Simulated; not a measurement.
# Cd2As2Ca, r2SCANh: a self-consistent calculation at fixed positions

Program: an electronic-structure code (development build), plane waves with its own PAW datasets. The cell is a known structure type with other elements put in, then strained and with its atoms displaced. It was generated, and needn't be a real material.

## Input

Lengths are in Å, energies in eV and positions fractional. Keys for the starting density, mixing and convergence are left out.

```yaml
crystal:
  lattice:
    - [2.23459, 3.616062, -0.096384]
    - [-2.260244, 3.630874, -0.057487]
    - [-0.063563, -0.145171, 7.703309]
  atoms:
    - { symbol: Cd, position: [0.3928, 0.276462, 0.615359] }
    - { symbol: Cd, position: [0.651282, 0.637306, 0.384909] }
    - { symbol: As, position: [0.289857, 0.376897, 0.223976] }
    - { symbol: As, position: [0.732476, 0.62024, 0.732442] }
    - { symbol: Ca, position: [0.939121, 0.011133, 0.994757] }
kpoints:
  mp_grid: { grid: [3, 3, 2], shift: [0, 0, 0] }
magnetization:
  spin_polarized: false
scf:
  occupations: { method: fermi_dirac }
hamiltonian:
  pseudopotentials: { kind: paw }
  xc: r2scanh
basis:
  ecutwfc: 500
```

## Result

The hybrid ran on the mesh above. Its free energy and density were then corrected to a 5×5×3 mesh, by adding the change that an r2SCAN run showed between the two meshes.

- Free energy: -28089.3946 eV per cell, -5617.8789 eV per atom (its zero depends on the PAW datasets)
- Valence electrons: 80
- k-points at the start of the run: 10
- Spin: not polarised

Electrons near each atom are the smooth valence density's integral over a sphere (radii in Å: Cd 1.40, As 1.40, Ca 1.40). The spheres may overlap, only waves up to 11 Å⁻¹ are summed, and the values aren't ionic charges.

| Atom | Electrons |
|---|---|
| Cd 1 | 18.78 |
| Cd 2 | 18.78 |
| As 3 | 14.15 |
| As 4 | 14.22 |
| Ca 5 | 8.34 |

Long-wave Fourier components of the smooth valence density, as its integral over the cell times exp(-iG·r), in electrons:

| h k l | d, Å | Re | Im |
|---|---|---|---|
| 0 0 1 | 7.698 | -18.3 | 0.36 |
| 0 0 2 | 3.849 | -12.1 | -5.92 |
| 0 1 0 | 3.831 | -22.8 | -4.10 |
| 1 0 0 | 3.806 | -19.0 | 5.66 |
| 1 1 0 | 3.621 | -17.3 | 1.32 |
| 1 0 -1 | 3.461 | 28.0 | -2.45 |
| 0 1 -1 | 3.439 | 12.8 | -4.73 |
| 0 1 1 | 3.421 | 16.4 | 4.59 |
| 1 0 1 | 3.365 | 12.5 | -2.97 |
| 1 1 -1 | 3.329 | 13.1 | 8.70 |
| 1 1 1 | 3.227 | 13.2 | 2.05 |
| 1 0 -2 | 2.756 | 25.1 | -2.09 |
| 0 1 -2 | 2.724 | 39.3 | 1.31 |
| 0 1 2 | 2.706 | -5.55 | -2.80 |

This state isn't known to be the ground state.
